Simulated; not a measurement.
# Hf2Pb, r2SCAN: a self-consistent calculation at fixed positions

Program: an electronic-structure code (development build), plane waves with its own PAW datasets. The cell is a known structure type with other elements put in, then strained and with its atoms displaced. It was generated, and needn't be a real material.

## Input

Lengths are in Å, energies in eV and positions fractional. Keys for the starting density, mixing and convergence are left out.

```yaml
crystal:
  lattice:
    - [0.038719, 3.509145, 0.015996]
    - [3.54421, 0.038719, 0.07077]
    - [1.664359, 1.745202, -6.266827]
  atoms:
    - { symbol: Hf, position: [0.228939, 0.409065, 0.325371] }
    - { symbol: Hf, position: [0.643122, 0.743453, 0.66814] }
    - { symbol: Pb, position: [0.015012, 0.949004, 0.974036] }
kpoints:
  mp_grid: { grid: [5, 5, 3], shift: [0.0, 0.0, 0.0] }
magnetization:
  spin_polarized: false
scf:
  occupations: { method: tetrahedron }
  lower_state_search: "off"
hamiltonian:
  pseudopotentials: { kind: paw }
  xc: r2scan
basis:
  ecutwfc: 500
```

## Result

- Free energy: -43386.0036 eV per cell, -14462.0012 eV per atom (its zero depends on the PAW datasets)
- Valence electrons: 66
- k-points at the start of the run: 38
- Spin: not polarised

Electrons near each atom are the smooth valence density's integral over a sphere (radii in Å: Hf 1.40, Pb 1.40). The spheres may overlap, only waves up to 11 Å⁻¹ are summed, and the values aren't ionic charges.

| Atom | Electrons |
|---|---|
| Hf 1 | 23.72 |
| Hf 2 | 23.81 |
| Pb 3 | 12.24 |

Long-wave Fourier components of the smooth valence density, as its integral over the cell times exp(-iG·r), in electrons:

| h k l | d, Å | Re | Im |
|---|---|---|---|
| 0 0 1 | 6.306 | -10.5 | 1.50 |
| 0 1 0 | 3.446 | -8.38 | 11.4 |
| 1 0 0 | 3.388 | -0.63 | -4.65 |
| 0 1 1 | 3.375 | -10.1 | 12.6 |
| 1 0 1 | 3.373 | -16.1 | -10.5 |
| 0 0 2 | 3.153 | -12.0 | 1.74 |
| 0 1 -1 | 2.764 | 35.4 | -14.6 |
| 1 0 -1 | 2.705 | 35.5 | 9.98 |
| 1 0 2 | 2.683 | 33.9 | 14.5 |
| 0 1 2 | 2.657 | 33.8 | -9.52 |
| 1 1 1 | 2.520 | 34.7 | 0.65 |
| 1 -1 0 | 2.466 | 23.8 | 19.9 |
| 1 1 0 | 2.368 | -14.7 | 2.82 |
| 1 -1 1 | 2.314 | 1.01 | -6.62 |

This state isn't known to be the ground state.
